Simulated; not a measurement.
# Rh3BTb, r2SCAN: a self-consistent calculation at fixed positions

Program: an electronic-structure code (development build), plane waves with its own PAW datasets. The cell matches entry 1511315 of the Crystallography Open Database, at 1.017 times its volume per atom.

## Input

Lengths are in Å, energies in eV and positions fractional. Keys for the starting density, mixing and convergence are left out.

```yaml
crystal:
  lattice:
    - [4.198985, 0.0, 0.0]
    - [0.0, 4.198985, 0.0]
    - [0.0, 0.0, 4.198985]
  atoms:
    - { symbol: Rh, position: [0.0, 0.5, 0.5] }
    - { symbol: Rh, position: [0.5, 0.0, 0.5] }
    - { symbol: Rh, position: [0.5, 0.5, 0.0] }
    - { symbol: B, position: [0.5, 0.5, 0.5] }
    - { symbol: Tb, position: [0.0, 0.0, 0.0] }
kpoints:
  mp_grid: { grid: [4, 4, 4], shift: [0.5, 0.5, 0.5] }
magnetization:
  spin_polarized: false
scf:
  occupations: { method: fermi_dirac }
  lower_state_search: standard
hamiltonian:
  pseudopotentials: { kind: paw }
  xc: r2scan
basis:
  ecutwfc: 500
```

## Result

- Free energy: -29357.5315 eV per cell, -5871.5063 eV per atom (its zero depends on the PAW datasets)
- Energy extrapolated to zero smearing: -29357.4793 eV per cell
- Valence electrons: 73
- k-points at the start of the run: 32 (the crystal's symmetry wasn't imposed)
- Spin: not polarised

Electrons near each atom are the smooth valence density's integral over a sphere (radii in Å: Rh 1.40, B 1.15, Tb 1.40). The spheres may overlap, only waves up to 11 Å⁻¹ are summed, and the values aren't ionic charges.

| Atom | Electrons |
|---|---|
| Rh 1 | 16.48 |
| Rh 2 | 16.48 |
| Rh 3 | 16.48 |
| B 4 | 3.38 |
| Tb 5 | 16.89 |

Long-wave Fourier components of the smooth valence density, as its integral over the cell times exp(-iG·r), in electrons:

| h k l | d, Å | Re | Im |
|---|---|---|---|
| 0 0 1 | 4.199 | -1.00 | 0.00 |
| 0 1 0 | 4.199 | -1.00 | 0.00 |
| 1 0 0 | 4.199 | -1.00 | 0.00 |
| 0 1 1 | 2.969 | 2.12 | 0.00 |
| 0 1 -1 | 2.969 | 2.12 | 0.00 |
| 1 0 1 | 2.969 | 2.12 | 0.00 |
| 1 0 -1 | 2.969 | 2.12 | 0.00 |
| 1 1 0 | 2.969 | 2.12 | 0.00 |
| 1 -1 0 | 2.969 | 2.12 | 0.00 |
| 1 1 1 | 2.424 | 34.6 | 0.00 |
| 1 1 -1 | 2.424 | 34.6 | 0.00 |
| 1 -1 1 | 2.424 | 34.6 | 0.00 |
| 1 -1 -1 | 2.424 | 34.6 | 0.00 |
| 0 0 2 | 2.099 | 30.1 | 0.00 |

This state isn't known to be the ground state.
